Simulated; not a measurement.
# CuO2Ca2Br2, PBE: a self-consistent calculation at fixed positions

Program: an electronic-structure code (development build), plane waves with its own PAW datasets. The cell is strained, with displaced atoms. It was generated, and needn't be a real material.

## Input

Lengths are in Å, energies in eV and positions fractional. Keys for the starting density, mixing and convergence are left out.

```yaml
crystal:
  lattice:
    - [0.065209, 3.627725, 0.047615]
    - [3.778047, 0.065209, -0.040405]
    - [2.011635, 1.7404, -8.813971]
  atoms:
    - { symbol: Cu, position: [0.015728, 0.971081, 0.004906] }
    - { symbol: O, position: [0.474456, 0.013557, 0.9962] }
    - { symbol: O, position: [0.9939, 0.539147, 0.990319] }
    - { symbol: Ca, position: [0.409897, 0.392398, 0.187991] }
    - { symbol: Ca, position: [0.563529, 0.600193, 0.816931] }
    - { symbol: Br, position: [0.149018, 0.164483, 0.659584] }
    - { symbol: Br, position: [0.830999, 0.817026, 0.327101] }
kpoints:
  mp_grid: { grid: [5, 5, 2], shift: [0.5, 0.0, 0.0] }
magnetization:
  spin_polarized: true
scf:
  occupations: { method: fermi_dirac }
hamiltonian:
  pseudopotentials: { kind: paw }
  xc: pbe
basis:
  ecutwfc: 420
```

## Result

- Free energy: -16966.8058 eV per cell, -2423.8294 eV per atom (its zero depends on the PAW datasets)
- Energy extrapolated to zero smearing: -16966.7929 eV per cell
- Valence electrons: 65
- k-points at the start of the run: 26
- Spin: collinear, with every site's spin moment under 0.01 μB

Electrons near each atom are the smooth valence density's integral over a sphere (radii in Å: Cu 1.40, O 0.95, Ca 1.40, Br 1.40). The spheres may overlap, only waves up to 11 Å⁻¹ are summed, and the values aren't ionic charges.

| Atom | Electrons |
|---|---|
| Cu 1 | 20.43 |
| O 2 | 5.83 |
| O 3 | 5.81 |
| Ca 4 | 8.56 |
| Ca 5 | 8.60 |
| Br 6 | 6.18 |
| Br 7 | 6.20 |

Long-wave Fourier components of the smooth valence density, as its integral over the cell times exp(-iG·r), in electrons:

| h k l | d, Å | Re | Im |
|---|---|---|---|
| 0 0 1 | 8.814 | 30.8 | -0.40 |
| 0 0 2 | 4.407 | 12.5 | -0.23 |
| 0 1 1 | 3.708 | 8.38 | 3.32 |
| 0 1 0 | 3.676 | 8.78 | 3.60 |
| 1 0 0 | 3.569 | 8.25 | -2.82 |
| 1 0 1 | 3.533 | 8.91 | -2.72 |
| 0 1 2 | 3.208 | 9.54 | 1.21 |
| 0 1 -1 | 3.146 | 11.1 | 4.04 |
| 1 0 -1 | 3.121 | 9.32 | -1.76 |
| 1 0 2 | 3.050 | 11.6 | -3.28 |
| 0 0 3 | 2.938 | 18.1 | 0.99 |
| 1 1 1 | 2.663 | 19.9 | 2.56 |
| 0 1 3 | 2.605 | 24.8 | 1.51 |
| 1 -1 0 | 2.570 | 18.7 | -5.24 |

This state isn't known to be the ground state.
